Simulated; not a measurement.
# Ge2Zr2Se2, PBE: a self-consistent calculation at fixed positions

Program: an electronic-structure code (development build), plane waves with its own PAW datasets. The cell is strained, with displaced atoms. It was generated, and needn't be a real material.

## Input

Lengths are in Å, energies in eV and positions fractional. Keys for the starting density, mixing and convergence are left out.

```yaml
crystal:
  lattice:
    - [3.560515, 0.024066, -0.170236]
    - [0.024066, 3.68932, 0.039428]
    - [-0.380147, 0.088045, 8.323848]
  atoms:
    - { symbol: Ge, position: [0.067271, 0.04051, 0.021207] }
    - { symbol: Ge, position: [0.509398, 0.471433, 0.994166] }
    - { symbol: Zr, position: [0.050763, 0.475963, 0.253077] }
    - { symbol: Zr, position: [0.480762, 0.020039, 0.729254] }
    - { symbol: Se, position: [0.024307, 0.428152, 0.625285] }
    - { symbol: Se, position: [0.577016, 0.944348, 0.376661] }
kpoints:
  mp_grid: { grid: [5, 5, 2], shift: [0.0, 0.0, 0.0] }
magnetization:
  spin_polarized: false
scf:
  occupations: { method: fermi_dirac, width: 0.0958 }
  lower_state_search: "off"
hamiltonian:
  pseudopotentials: { kind: paw }
  xc: pbe
basis:
  ecutwfc: 420
```

## Result

- Free energy: -27899.9864 eV per cell, -4649.9977 eV per atom (its zero depends on the PAW datasets)
- Energy extrapolated to zero smearing: -27899.9626 eV per cell
- Valence electrons: 84
- k-points at the start of the run: 26
- Spin: not polarised

Electrons near each atom are the smooth valence density's integral over a sphere (radii in Å: Ge 1.40, Zr 1.40, Se 1.40). The spheres may overlap, only waves up to 11 Å⁻¹ are summed, and the values aren't ionic charges.

| Atom | Electrons |
|---|---|
| Ge 1 | 13.41 |
| Ge 2 | 13.37 |
| Zr 3 | 10.17 |
| Zr 4 | 10.25 |
| Se 5 | 15.40 |
| Se 6 | 15.21 |

Long-wave Fourier components of the smooth valence density, as its integral over the cell times exp(-iG·r), in electrons:

| h k l | d, Å | Re | Im |
|---|---|---|---|
| 0 0 1 | 8.295 | 3.27 | -1.23 |
| 0 0 2 | 4.147 | 6.61 | -3.91 |
| 0 1 0 | 3.688 | 0.33 | -7.86 |
| 1 0 0 | 3.549 | 0.04 | -3.05 |
| 0 1 1 | 3.398 | 4.61 | -7.14 |
| 1 0 -1 | 3.379 | -4.18 | -6.87 |
| 0 1 -1 | 3.343 | -7.43 | 0.10 |
| 1 0 1 | 3.158 | 2.18 | -4.67 |
| 1 0 -2 | 2.830 | 6.41 | 20.4 |
| 0 1 2 | 2.787 | -8.88 | 12.2 |
| 0 0 3 | 2.765 | 34.2 | -2.47 |
| 0 1 -2 | 2.726 | 8.63 | -16.6 |
| 1 0 2 | 2.580 | -8.36 | -20.5 |
| 1 1 0 | 2.576 | -13.1 | -5.21 |

This state isn't known to be the ground state.
